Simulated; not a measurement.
# Na7O, PBE: a self-consistent calculation at fixed positions

Program: an electronic-structure code (development build), plane waves with its own PAW datasets. The system is an isolated atom, molecule or cluster in a periodic box.

## Input

Lengths are in Å, energies in eV and positions fractional. Keys for the starting density, mixing and convergence are left out.

```yaml
crystal:
  lattice:
    - [13.291594, 0.0, 0.0]
    - [0.0, 14.630966, 0.0]
    - [0.0, 0.0, 14.73467]
  atoms:
    - { symbol: Na, position: [0.498963498, 0.498093932, 0.483671938], spin: 0.125 }
    - { symbol: O, position: [0.516621626, 0.588065479, 0.366494079], spin: 0.125 }
    - { symbol: Na, position: [0.447193376, 0.69948895, 0.437927229], spin: 0.125 }
    - { symbol: Na, position: [0.362405164, 0.540433037, 0.31721607], spin: 0.125 }
    - { symbol: Na, position: [0.665225658, 0.630240529, 0.411233045], spin: 0.125 }
    - { symbol: Na, position: [0.4199756, 0.529884991, 0.68278393], spin: 0.125 }
    - { symbol: Na, position: [0.547058797, 0.30051105, 0.526140321], spin: 0.125 }
    - { symbol: Na, position: [0.334774342, 0.371418236, 0.565309023], spin: 0.125 }
kpoints:
  mp_grid: { grid: [1, 1, 1], shift: [0.0, 0.0, 0.0] }
magnetization:
  spin_polarized: true
scf:
  occupations: { method: fermi_dirac }
hamiltonian:
  pseudopotentials: { kind: paw }
  xc: pbe
basis:
  ecutwfc: 420
```

## Result

- Free energy: -10968.6137 eV per cell, -1371.0767 eV per atom (its zero depends on the PAW datasets)
- Energy extrapolated to zero smearing: -10968.4876 eV per cell
- Valence electrons: 69
- k-points at the start of the run: 1
- Spin: collinear
- Total spin moment of the cell: about 1.4 μB

Electrons near each atom are the smooth valence density's integral over a sphere (radii in Å: Na 1.40, O 0.95). The spheres may overlap, only waves up to 11 Å⁻¹ are summed, and the values aren't ionic charges. The spin moments are the program's own, from other spheres that don't overlap.

| Atom | Electrons | Spin moment, μB |
|---|---|---|
| Na 1 | 8.39 | 0.00 |
| O 2 | 5.52 | 0.02 |
| Na 3 | 8.35 | 0.00 |
| Na 4 | 8.24 | 0.01 |
| Na 5 | 8.29 | 0.01 |
| Na 6 | 8.21 | 0.07 |
| Na 7 | 8.23 | 0.05 |
| Na 8 | 8.24 | 0.03 |

Long-wave Fourier components of the smooth valence density, as its integral over the cell times exp(-iG·r), in electrons:

| h k l | d, Å | Re | Im |
|---|---|---|---|
| 0 0 1 | 14.735 | -52.4 | -8.38 |
| 0 1 0 | 14.631 | -48.8 | 6.96 |
| 1 0 0 | 13.292 | -53.9 | -10.6 |
| 0 1 1 | 10.382 | 47.8 | 3.23 |
| 0 1 -1 | 10.382 | 21.6 | -8.57 |
| 1 0 1 | 9.869 | 45.2 | 10.7 |
| 1 0 -1 | 9.869 | 37.7 | -1.14 |
| 1 1 0 | 9.838 | 34.2 | 4.27 |
| 1 -1 0 | 9.838 | 41.4 | 15.8 |
| 1 1 1 | 8.182 | -35.3 | -6.36 |
| 1 1 -1 | 8.182 | -11.3 | 2.21 |
| 1 -1 1 | 8.182 | -24.1 | -10.2 |
| 1 -1 -1 | 8.182 | -37.7 | -3.37 |
| 0 0 2 | 7.367 | 19.6 | 12.0 |

This state isn't known to be the ground state.
